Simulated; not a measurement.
# Sc2CdN2, a composed functional: a self-consistent calculation at fixed positions

Program: an electronic-structure code (development build), plane waves with its own PAW datasets. The cell is a known structure type with other elements put in, at an estimated volume. It was generated, and needn't be a real material.

## Input

Lengths are in Å, energies in eV and positions fractional. Keys for the starting density, mixing and convergence are left out.

```yaml
crystal:
  lattice:
    - [0.0, 3.831922, 0.0]
    - [3.831922, 0.0, 0.0]
    - [1.915961, 1.915961, -6.024294]
  atoms:
    - { symbol: Sc, position: [0.3443, 0.3443, 0.3114] }
    - { symbol: Sc, position: [0.6557, 0.6557, 0.6886] }
    - { symbol: Cd, position: [0.0, 0.0, 0.0] }
    - { symbol: "N", position: [0.1411, 0.1411, 0.7178] }
    - { symbol: "N", position: [0.8589, 0.8589, 0.2822] }
kpoints:
  mp_grid: { grid: [5, 5, 3], shift: [0.0, 0.0, 0.0] }
magnetization:
  spin_polarized: false
scf:
  occupations: { method: gaussian, width: 0.2509 }
  lower_state_search: "off"
hamiltonian:
  pseudopotentials: { kind: paw }
  xc:
    exchange: { pbe: { weight: 1.0, kappa: 0.778, mu: 0.2052 } }
    correlation: lyp
basis:
  ecutwfc: 420
```

## Result

- Free energy: -13269.6658 eV per cell, -2653.9332 eV per atom (its zero depends on the PAW datasets)
- Energy extrapolated to zero smearing: -13269.6293 eV per cell
- Valence electrons: 52
- k-points at the start of the run: 24
- Spin: not polarised

Electrons near each atom are the smooth valence density's integral over a sphere (radii in Å: Sc 1.40, Cd 1.40, N 1.02). The spheres may overlap, only waves up to 11 Å⁻¹ are summed, and the values aren't ionic charges.

| Atom | Electrons |
|---|---|
| Sc 1 | 9.30 |
| Sc 2 | 9.30 |
| Cd 3 | 20.31 |
| N 4 | 5.02 |
| N 5 | 5.02 |

Long-wave Fourier components of the smooth valence density, as its integral over the cell times exp(-iG·r), in electrons:

| h k l | d, Å | Re | Im |
|---|---|---|---|
| 0 0 1 | 6.024 | 9.00 | 0.00 |
| 0 1 0 | 3.652 | 11.9 | 0.00 |
| 0 1 1 | 3.652 | 11.9 | 0.00 |
| 1 0 0 | 3.652 | 11.9 | 0.00 |
| 1 0 1 | 3.652 | 11.9 | 0.00 |
| 0 0 2 | 3.012 | -1.78 | 0.00 |
| 0 1 2 | 2.772 | 18.3 | 0.00 |
| 0 1 -1 | 2.772 | 18.3 | 0.00 |
| 1 0 2 | 2.772 | 18.3 | 0.00 |
| 1 0 -1 | 2.772 | 18.3 | 0.00 |
| 1 1 1 | 2.710 | 30.3 | 0.00 |
| 1 -1 0 | 2.710 | 30.3 | 0.00 |
| 1 1 0 | 2.471 | 6.33 | 0.00 |
| 1 1 2 | 2.471 | 6.33 | 0.00 |

This state isn't known to be the ground state.
